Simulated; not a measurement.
# Sb2PtAuZn, PBE0: a self-consistent calculation at fixed positions

Program: an electronic-structure code (development build), plane waves with its own PAW datasets. The cell is a crystal's, with a point defect. It was generated, and needn't be a real material.

## Input

Lengths are in Å, energies in eV and positions fractional. Keys for the starting density, mixing and convergence are left out.

```yaml
crystal:
  lattice:
    - [4.26266, -0.016799, 0.00459]
    - [-2.145879, 3.711244, -0.001853]
    - [0.007359, 0.000819, 6.813034]
  atoms:
    - { symbol: Sb, position: [0.309852, 0.629704, 0.371531] }
    - { symbol: Sb, position: [0.629751, 0.393878, 0.609891] }
    - { symbol: Pt, position: [0.376773, 0.690378, 0.751203] }
    - { symbol: Au, position: [0.68298, 0.299744, 0.248934] }
    - { symbol: Zn, position: [0.005961, 0.992459, 0.011181] }
kpoints:
  mp_grid: { grid: [3, 3, 2], shift: [0, 0, 0] }
magnetization:
  spin_polarized: false
scf:
  occupations: { method: gaussian, width: 0.0606 }
hamiltonian:
  pseudopotentials: { kind: paw }
  xc: pbe0
basis:
  ecutwfc: 420
```

## Result

The hybrid ran on the mesh above. Its free energy and density were then corrected to a 5×5×3 mesh, by adding the change that a PBE run showed between the two meshes.

- Free energy: -41963.6533 eV per cell, -8392.7307 eV per atom (its zero depends on the PAW datasets)
- Valence electrons: 79
- k-points at the start of the run: 10
- Spin: not polarised

Electrons near each atom are the smooth valence density's integral over a sphere (radii in Å: Sb 1.40, Pt 1.40, Au 1.40, Zn 1.40). The spheres may overlap, only waves up to 11 Å⁻¹ are summed, and the values aren't ionic charges.

| Atom | Electrons |
|---|---|
| Sb 1 | 13.43 |
| Sb 2 | 13.58 |
| Pt 3 | 17.27 |
| Au 4 | 18.19 |
| Zn 5 | 10.88 |

Long-wave Fourier components of the smooth valence density, as its integral over the cell times exp(-iG·r), in electrons:

| h k l | d, Å | Re | Im |
|---|---|---|---|
| 0 0 1 | 6.813 | -8.06 | -2.79 |
| 1 -1 0 | 3.707 | -9.35 | 1.00 |
| 0 1 0 | 3.703 | -14.8 | 0.47 |
| 1 0 0 | 3.682 | -16.3 | 1.14 |
| 0 0 2 | 3.406 | -14.8 | -1.14 |
| 1 -1 1 | 3.259 | 3.70 | 8.25 |
| 1 -1 -1 | 3.254 | 17.9 | -7.04 |
| 0 1 1 | 3.254 | 4.78 | -0.96 |
| 0 1 -1 | 3.253 | 32.9 | 1.26 |
| 1 0 1 | 3.242 | 24.9 | -4.99 |
| 1 0 -1 | 3.236 | 7.21 | 5.96 |
| 1 -1 2 | 2.510 | 4.05 | -9.00 |
| 0 1 2 | 2.507 | 2.79 | -0.31 |
| 0 1 -2 | 2.507 | 22.9 | 0.58 |

This state isn't known to be the ground state.
